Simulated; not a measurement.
# Ir2Sb4, r2SCAN: a self-consistent calculation at fixed positions

Program: an electronic-structure code (development build), plane waves with its own PAW datasets. The cell is a known structure type with other elements put in, then strained and with its atoms displaced. It was generated, and needn't be a real material.

## Input

Lengths are in Å, energies in eV and positions fractional. Keys for the starting density, mixing and convergence are left out.

```yaml
crystal:
  lattice:
    - [5.824357, -0.032407, -0.083471]
    - [-0.036478, 6.633369, -0.061023]
    - [-0.045112, -0.0293, 3.205179]
  atoms:
    - { symbol: Ir, position: [0.00034, 0.010445, 0.005903] }
    - { symbol: Ir, position: [0.511636, 0.506745, 0.496301] }
    - { symbol: Sb, position: [0.170465, 0.36937, 0.984203] }
    - { symbol: Sb, position: [0.836148, 0.647117, 0.008662] }
    - { symbol: Sb, position: [0.69129, 0.144901, 0.497357] }
    - { symbol: Sb, position: [0.312066, 0.857682, 0.492457] }
kpoints:
  mp_grid: { grid: [3, 3, 6], shift: [0.0, 0.5, 0.0] }
magnetization:
  spin_polarized: false
scf:
  occupations: { method: fermi_dirac, width: 0.0331 }
  lower_state_search: "off"
hamiltonian:
  pseudopotentials: { kind: paw }
  xc: r2scan
basis:
  ecutwfc: 500
```

## Result

- Free energy: -49895.0914 eV per cell, -8315.8486 eV per atom (its zero depends on the PAW datasets)
- Energy extrapolated to zero smearing: -49895.0880 eV per cell
- Valence electrons: 94
- k-points at the start of the run: 28
- Spin: not polarised

Electrons near each atom are the smooth valence density's integral over a sphere (radii in Å: Ir 1.40, Sb 1.40). The spheres may overlap, only waves up to 11 Å⁻¹ are summed, and the values aren't ionic charges.

| Atom | Electrons |
|---|---|
| Ir 1 | 16.37 |
| Ir 2 | 16.20 |
| Sb 3 | 13.31 |
| Sb 4 | 13.35 |
| Sb 5 | 13.32 |
| Sb 6 | 13.29 |

Long-wave Fourier components of the smooth valence density, as the integral over the cell of the density times exp(-iG·r), in electrons:

| h k l | d, Å | Re | Im |
|---|---|---|---|
| 0 1 0 | 6.632 | -0.59 | 0.38 |
| 1 0 0 | 5.822 | 3.23 | 0.89 |
| 1 -1 0 | 4.401 | 12.4 | 0.73 |
| 1 1 0 | 4.351 | 15.2 | -1.01 |
| 0 2 0 | 3.316 | 14.1 | -1.96 |
| 0 0 1 | 3.204 | -0.06 | -0.83 |
| 2 0 0 | 2.911 | -1.90 | -0.82 |
| 0 1 -1 | 2.906 | -3.63 | 0.43 |
| 1 -2 0 | 2.896 | -30.1 | -0.27 |
| 1 2 0 | 2.867 | 29.8 | -1.83 |
| 0 1 1 | 2.864 | -1.31 | -1.12 |
| 1 0 -1 | 2.841 | 32.7 | -1.17 |
| 1 0 1 | 2.774 | 33.7 | -0.68 |
| 2 -1 0 | 2.677 | 17.4 | 1.62 |

This state isn't known to be the ground state.
